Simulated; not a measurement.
# Rh4H2, PBE: a self-consistent calculation at fixed positions

Program: an electronic-structure code (development build), plane waves with its own PAW datasets. The cell is a known structure type with other elements put in, at an estimated volume. It was generated, and needn't be a real material.

## Input

Lengths are in Å, energies in eV and positions fractional. Keys for the starting density, mixing and convergence are left out.

```yaml
crystal:
  lattice:
    - [0.0, 3.136881, 3.136881]
    - [3.136881, 0.0, 3.136881]
    - [3.136881, 3.136881, 0.0]
  atoms:
    - { symbol: Rh, position: [0.625, 0.625, 0.625] }
    - { symbol: Rh, position: [0.125, 0.625, 0.625] }
    - { symbol: Rh, position: [0.625, 0.625, 0.125] }
    - { symbol: Rh, position: [0.625, 0.125, 0.625] }
    - { symbol: H, position: [0.0, 0.0, 0.0] }
    - { symbol: H, position: [0.25, 0.25, 0.25] }
kpoints:
  mp_grid: { grid: [5, 5, 5], shift: [0.0, 0.0, 0.0] }
magnetization:
  spin_polarized: false
scf:
  occupations: { method: fermi_dirac }
  lower_state_search: "off"
hamiltonian:
  pseudopotentials: { kind: paw }
  xc: pbe
basis:
  ecutwfc: 420
```

## Result

- Free energy: -25626.6942 eV per cell, -4271.1157 eV per atom (its zero depends on the PAW datasets)
- Energy extrapolated to zero smearing: -25626.5775 eV per cell
- Valence electrons: 70
- k-points at the start of the run: 10
- Spin: not polarised

Electrons near each atom are the smooth valence density's integral over a sphere (radii in Å: Rh 1.40, H 0.66). The spheres may overlap, only waves up to 11 Å⁻¹ are summed, and the values aren't ionic charges.

| Atom | Electrons |
|---|---|
| Rh 1 | 17.82 |
| Rh 2 | 17.82 |
| Rh 3 | 17.82 |
| Rh 4 | 17.82 |
| H 5 | 0.45 |
| H 6 | 0.45 |

Long-wave Fourier components of the smooth valence density, as its integral over the cell times exp(-iG·r), in electrons:

| h k l | d, Å | Re | Im |
|---|---|---|---|
| 0 1 0 | 3.622 | -16.5 | 16.5 |
| 1 0 0 | 3.622 | -16.5 | 16.5 |
| 0 0 1 | 3.622 | -16.5 | 16.5 |
| 1 1 1 | 3.622 | -16.5 | -16.5 |
| 1 -1 0 | 2.218 | 0.76 | 0.00 |
| 0 1 -1 | 2.218 | 0.76 | 0.00 |
| 1 0 -1 | 2.218 | 0.76 | 0.00 |
| 1 2 1 | 2.218 | 0.76 | 0.00 |
| 2 1 1 | 2.218 | 0.76 | 0.00 |
| 1 1 2 | 2.218 | 0.76 | 0.00 |
| 0 2 1 | 1.892 | 8.92 | 8.92 |
| 1 2 0 | 1.892 | 8.92 | 8.92 |
| 1 -1 1 | 1.892 | 8.92 | -8.92 |
| 1 -1 -1 | 1.892 | 8.92 | 8.92 |

This state isn't known to be the ground state.
